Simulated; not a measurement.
# CuSmO2, PBE0: a self-consistent calculation at fixed positions

Program: an electronic-structure code (development build), plane waves with its own PAW datasets. The cell matches entry 9008172 of the Crystallography Open Database, at 1.000 times its volume per atom.

## Input

Lengths are in Å, energies in eV and positions fractional. Keys for the starting density, mixing and convergence are left out.

```yaml
crystal:
  lattice:
    - [1.83029918, 1.05672273, 5.69426077]
    - [-1.83029918, 1.05672273, 5.69426077]
    - [0.0, -2.11344546, 5.69426077]
  atoms:
    - { symbol: Cu, position: [0.0, 0.0, 0.0], spin: 1.0 }
    - { symbol: Sm, position: [0.5, 0.5, 0.5], spin: 5.0 }
    - { symbol: O, position: [0.108, 0.108, 0.108] }
    - { symbol: O, position: [0.892, 0.892, 0.892] }
kpoints:
  mp_grid: { grid: [6, 6, 6], shift: [0, 0, 0] }
magnetization:
  spin_polarized: true
scf:
  occupations: { method: fermi_dirac, width: 0.0319 }
hamiltonian:
  pseudopotentials: { kind: paw }
  xc: pbe0
basis:
  ecutwfc: 420
```

## Result

- Free energy: -16008.1820 eV per cell, -4002.0455 eV per atom (its zero depends on the PAW datasets)
- Energy extrapolated to zero smearing: -16008.1820 eV per cell
- Valence electrons: 47
- k-points at the start of the run: 32
- Spin: collinear
- Total spin moment of the cell: about 5.0 μB

Electrons near each atom are the smooth valence density's integral over a sphere (radii in Å: Cu 1.40, Sm 1.40, O 0.95). The spheres may overlap, only waves up to 11 Å⁻¹ are summed, and the values aren't ionic charges. The spin moments are the program's own, from other spheres that don't overlap.

| Atom | Electrons | Spin moment, μB |
|---|---|---|
| Cu 1 | 18.93 | -0.01 |
| Sm 2 | 13.65 | 4.91 |
| O 3 | 5.76 | -0.03 |
| O 4 | 5.76 | -0.03 |

Long-wave Fourier components of the smooth valence density, as its integral over the cell times exp(-iG·r), in electrons:

| h k l | d, Å | Re | Im |
|---|---|---|---|
| 1 1 1 | 5.694 | -0.58 | 0.00 |
| 0 1 0 | 3.117 | 13.2 | 0.00 |
| 1 0 0 | 3.117 | 13.2 | 0.00 |
| 0 0 1 | 3.117 | 13.2 | 0.00 |
| 0 1 1 | 2.972 | 24.9 | 0.00 |
| 1 0 1 | 2.972 | 25.0 | 0.00 |
| 1 1 0 | 2.972 | 25.0 | 0.00 |
| 2 2 2 | 2.847 | 17.3 | 0.00 |
| 1 2 1 | 2.546 | 13.4 | 0.00 |
| 1 1 2 | 2.546 | 13.4 | 0.00 |
| 2 1 1 | 2.546 | 13.4 | 0.00 |
| 1 2 2 | 2.324 | -0.83 | 0.00 |
| 2 2 1 | 2.324 | -0.85 | 0.00 |
| 2 1 2 | 2.324 | -0.85 | 0.00 |

This state isn't known to be the ground state. A hybrid can settle in a wrong state on a partly filled d or f shell, so these values are doubtful.
